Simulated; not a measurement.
# Sb8Os4, r2SCAN: a self-consistent calculation at fixed positions

Program: an electronic-structure code (development build), plane waves with its own PAW datasets. The cell is a slab in vacuum. It was generated, and needn't be a real material.

## Input

Lengths are in Å, energies in eV and positions fractional. Keys for the starting density, mixing and convergence are left out.

```yaml
crystal:
  lattice:
    - [6.281789, 0.0, 0.0]
    - [-0.047968, 6.254589, 0.0]
    - [0.0, 0.0, 21.54623421]
  atoms:
    - { symbol: Sb, position: [0.402919, 0.381021, 0.53567464] }
    - { symbol: Sb, position: [0.134398, 0.588611, 0.39450049] }
    - { symbol: Sb, position: [0.882952, 0.133821, 0.60232109] }
    - { symbol: Sb, position: [0.609616, 0.871739, 0.46265499] }
    - { symbol: Sb, position: [0.636992, 0.621369, 0.60549951] }
    - { symbol: Sb, position: [0.903491, 0.376395, 0.46308264] }
    - { symbol: Sb, position: [0.134767, 0.870659, 0.5416918] }
    - { symbol: Sb, position: [0.387788, 0.119498, 0.39653304] }
    - { symbol: Os, position: [0.99612, 0.979882, 0.42901221] }
    - { symbol: Os, position: [0.491858, 0.02315, 0.58076312] }
    - { symbol: Os, position: [0.51328, 0.492671, 0.43349201] }
    - { symbol: Os, position: [0.010383, 0.509699, 0.5683748] }
kpoints:
  mp_grid: { grid: [3, 3, 1], shift: [0.5, 0.0, 0.0] }
magnetization:
  spin_polarized: false
scf:
  occupations: { method: fermi_dirac }
  lower_state_search: "off"
hamiltonian:
  pseudopotentials: { kind: paw }
  xc: r2scan
efield:
  axis: 3
  dipole_correction: true
  amplitude: 0.25
basis:
  ecutwfc: 500
```

## Result

- Free energy: -97572.2977 eV per cell, -8131.0248 eV per atom (its zero depends on the PAW datasets)
- Energy extrapolated to zero smearing: -97572.1408 eV per cell
- Valence electrons: 184
- k-points at the start of the run: 5
- Spin: not polarised

Electrons near each atom are the smooth valence density's integral over a sphere (radii in Å: Sb 1.40, Os 1.40). The spheres may overlap, only waves up to 11 Å⁻¹ are summed, and the values aren't ionic charges.

| Atom | Electrons |
|---|---|
| Sb 1 | 13.55 |
| Sb 2 | 13.33 |
| Sb 3 | 13.26 |
| Sb 4 | 13.39 |
| Sb 5 | 13.24 |
| Sb 6 | 13.49 |
| Sb 7 | 13.45 |
| Sb 8 | 13.30 |
| Os 9 | 14.89 |
| Os 10 | 14.97 |
| Os 11 | 15.21 |
| Os 12 | 15.17 |

Long-wave Fourier components of the smooth valence density, as its integral over the cell times exp(-iG·r), in electrons:

| h k l | d, Å | Re | Im |
|---|---|---|---|
| 0 0 1 | 21.546 | -161 | 1.13 |
| 0 0 2 | 10.773 | 103 | -1.67 |
| 0 0 3 | 7.182 | -32.6 | 1.20 |
| 1 0 0 | 6.282 | -1.45 | -1.23 |
| 0 1 0 | 6.255 | -3.36 | -1.86 |
| 1 0 1 | 6.030 | -12.0 | 0.76 |
| 1 0 -1 | 6.030 | 14.2 | 1.48 |
| 0 1 1 | 6.007 | 3.21 | 2.78 |
| 0 1 -1 | 6.007 | 3.51 | 0.28 |
| 1 0 2 | 5.426 | 17.0 | -0.66 |
| 1 0 -2 | 5.426 | -17.5 | -1.00 |
| 0 1 2 | 5.409 | -3.34 | -2.47 |
| 0 1 -2 | 5.409 | -3.49 | 1.15 |
| 0 0 4 | 5.387 | -26.0 | 0.27 |

This state isn't known to be the ground state.
